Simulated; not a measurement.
# Ta3F6NaO3, PBE: a self-consistent calculation at fixed positions

Program: an electronic-structure code (development build), plane waves with its own PAW datasets. The cell is a stack of two films. It was generated, and needn't be a real material.

## Input

Lengths are in Å, energies in eV and positions fractional. Keys for the starting density, mixing and convergence are left out.

```yaml
crystal:
  lattice:
    - [3.78036, 0.178588, -0.034068]
    - [-0.178588, -3.803005, 0.011918]
    - [-0.107009, -0.037434, 12.285249]
  atoms:
    - { symbol: Ta, position: [0.705063, 0.518855, 0.238043] }
    - { symbol: Ta, position: [0.695381, 0.519001, 0.54668] }
    - { symbol: F, position: [0.190501, 0.525522, 0.236909] }
    - { symbol: F, position: [0.196506, 0.523295, 0.55281] }
    - { symbol: F, position: [0.692416, 0.532029, 0.079398] }
    - { symbol: F, position: [0.700243, 0.51536, 0.394174] }
    - { symbol: F, position: [0.692623, 0.000874, 0.230006] }
    - { symbol: F, position: [0.66706, 0.032087, 0.547077] }
    - { symbol: Ta, position: [0.241105, 0.586095, 0.719531] }
    - { symbol: Na, position: [0.734473, 0.070575, 0.88599] }
    - { symbol: O, position: [0.718507, 0.553727, 0.718755] }
    - { symbol: O, position: [0.206517, 0.572491, 0.88251] }
    - { symbol: O, position: [0.211945, 0.057292, 0.715798] }
kpoints:
  mp_grid: { grid: [5, 5, 2], shift: [0.0, 0.0, 0.5] }
magnetization:
  spin_polarized: false
scf:
  occupations: { method: fermi_dirac }
  lower_state_search: "off"
hamiltonian:
  pseudopotentials: { kind: paw }
  xc: pbe
basis:
  ecutwfc: 420
```

## Result

- Free energy: -37837.3675 eV per cell, -2910.5667 eV per atom (its zero depends on the PAW datasets)
- Energy extrapolated to zero smearing: -37837.2992 eV per cell
- Valence electrons: 108
- k-points at the start of the run: 25
- Spin: not polarised

Electrons near each atom are the smooth valence density's integral over a sphere (radii in Å: Ta 1.40, F 0.96, Na 1.40, O 0.95). The spheres may overlap, only waves up to 11 Å⁻¹ are summed, and the values aren't ionic charges.

| Atom | Electrons |
|---|---|
| Ta 1 | 12.59 |
| Ta 2 | 12.76 |
| F 3 | 6.90 |
| F 4 | 6.98 |
| F 5 | 6.71 |
| F 6 | 6.90 |
| F 7 | 6.89 |
| F 8 | 6.90 |
| Ta 9 | 12.66 |
| Na 10 | 8.20 |
| O 11 | 5.96 |
| O 12 | 5.58 |
| O 13 | 5.89 |

Long-wave Fourier components of the smooth valence density, as its integral over the cell times exp(-iG·r), in electrons:

| h k l | d, Å | Re | Im |
|---|---|---|---|
| 0 0 1 | 12.284 | -15.5 | 7.83 |
| 0 0 2 | 6.142 | -17.2 | -11.9 |
| 0 0 3 | 4.095 | -11.8 | 19.6 |
| 0 1 0 | 3.790 | -33.2 | 7.59 |
| 1 0 0 | 3.767 | -8.62 | 20.6 |
| 0 1 1 | 3.627 | 8.52 | 5.00 |
| 1 0 -1 | 3.619 | -14.8 | -6.61 |
| 0 1 -1 | 3.617 | 10.1 | -7.44 |
| 1 0 1 | 3.584 | 21.1 | 2.06 |
| 1 0 -2 | 3.236 | -2.00 | 7.30 |
| 0 1 2 | 3.233 | 6.13 | 4.07 |
| 0 1 -2 | 3.219 | -0.18 | -12.0 |
| 1 0 2 | 3.187 | -4.06 | 12.4 |
| 0 0 4 | 3.071 | 15.3 | 1.27 |

This state isn't known to be the ground state.
